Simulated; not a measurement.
# Al2N6Ti8, PBE: a self-consistent calculation at fixed positions

Program: an electronic-structure code (development build), plane waves with its own PAW datasets. The cell is a slab in vacuum. It was generated, and needn't be a real material.

## Input

Lengths are in Å, energies in eV and positions fractional. Keys for the starting density, mixing and convergence are left out.

```yaml
crystal:
  lattice:
    - [5.175671, 0.0, 0.0]
    - [-0.044823, 23.54037, 0.0]
    - [0.0, 0.0, 9.645183]
  atoms:
    - { symbol: Al, position: [0.581386, 0.24982, 0.079794] }
    - { symbol: Al, position: [0.915987, 0.750752, 0.077861] }
    - { symbol: "N", position: [0.252628, 0.999949, 0.074595] }
    - { symbol: "N", position: [0.254383, 0.500911, 0.071329] }
    - { symbol: Ti, position: [0.252196, 0.154675, 0.080652] }
    - { symbol: Ti, position: [0.253835, 0.653385, 0.078324] }
    - { symbol: Ti, position: [0.251106, 0.346194, 0.078355] }
    - { symbol: Ti, position: [0.247536, 0.845008, 0.077966] }
    - { symbol: Ti, position: [0.586118, 0.054186, 0.077065] }
    - { symbol: Ti, position: [0.912409, 0.554088, 0.077393] }
    - { symbol: Ti, position: [0.579802, 0.445614, 0.077498] }
    - { symbol: Ti, position: [0.918462, 0.943871, 0.078738] }
    - { symbol: "N", position: [0.921244, 0.10567, 0.075807] }
    - { symbol: "N", position: [0.57914, 0.604589, 0.076933] }
    - { symbol: "N", position: [0.916151, 0.396089, 0.079181] }
    - { symbol: "N", position: [0.581955, 0.894853, 0.079463] }
kpoints:
  mp_grid: { grid: [4, 1, 1], shift: [0.5, 0.5, 0.0] }
magnetization:
  spin_polarized: false
scf:
  occupations: { method: fermi_dirac }
  lower_state_search: "off"
hamiltonian:
  pseudopotentials: { kind: paw }
  xc: pbe
basis:
  ecutwfc: 420
```

## Result

- Free energy: -23351.1183 eV per cell, -1459.4449 eV per atom (its zero depends on the PAW datasets)
- Energy extrapolated to zero smearing: -23350.5349 eV per cell
- Valence electrons: 132
- k-points at the start of the run: 2
- Spin: not polarised

Electrons near each atom are the smooth valence density's integral over a sphere (radii in Å: Al 1.40, N 1.02, Ti 1.40). The spheres may overlap, only waves up to 11 Å⁻¹ are summed, and the values aren't ionic charges.

| Atom | Electrons |
|---|---|
| Al 1 | 1.69 |
| Al 2 | 1.68 |
| N 3 | 4.48 |
| N 4 | 4.48 |
| Ti 5 | 10.59 |
| Ti 6 | 10.60 |
| Ti 7 | 10.56 |
| Ti 8 | 10.57 |
| Ti 9 | 10.64 |
| Ti 10 | 10.64 |
| Ti 11 | 10.68 |
| Ti 12 | 10.65 |
| N 13 | 4.53 |
| N 14 | 4.55 |
| N 15 | 4.52 |
| N 16 | 4.53 |

Long-wave Fourier components of the smooth valence density, as its integral over the cell times exp(-iG·r), in electrons:

| h k l | d, Å | Re | Im |
|---|---|---|---|
| 0 1 0 | 23.540 | -0.22 | 0.14 |
| 0 2 0 | 11.770 | 28.5 | 0.17 |
| 0 0 1 | 9.645 | 110 | -58.4 |
| 0 1 1 | 8.925 | -0.33 | 0.09 |
| 0 1 -1 | 8.925 | -0.25 | 0.27 |
| 0 3 0 | 7.847 | -0.69 | 0.27 |
| 0 2 1 | 7.460 | 24.9 | -12.5 |
| 0 2 -1 | 7.460 | 24.6 | 12.7 |
| 0 3 1 | 6.087 | -0.37 | 0.46 |
| 0 3 -1 | 6.087 | -0.80 | -0.10 |
| 0 4 0 | 5.885 | -25.4 | -0.03 |
| 1 0 0 | 5.176 | -0.62 | -17.9 |
| 1 -1 0 | 5.057 | 0.71 | -4.27 |
| 1 1 0 | 5.053 | 0.54 | 4.36 |

This state isn't known to be the ground state.
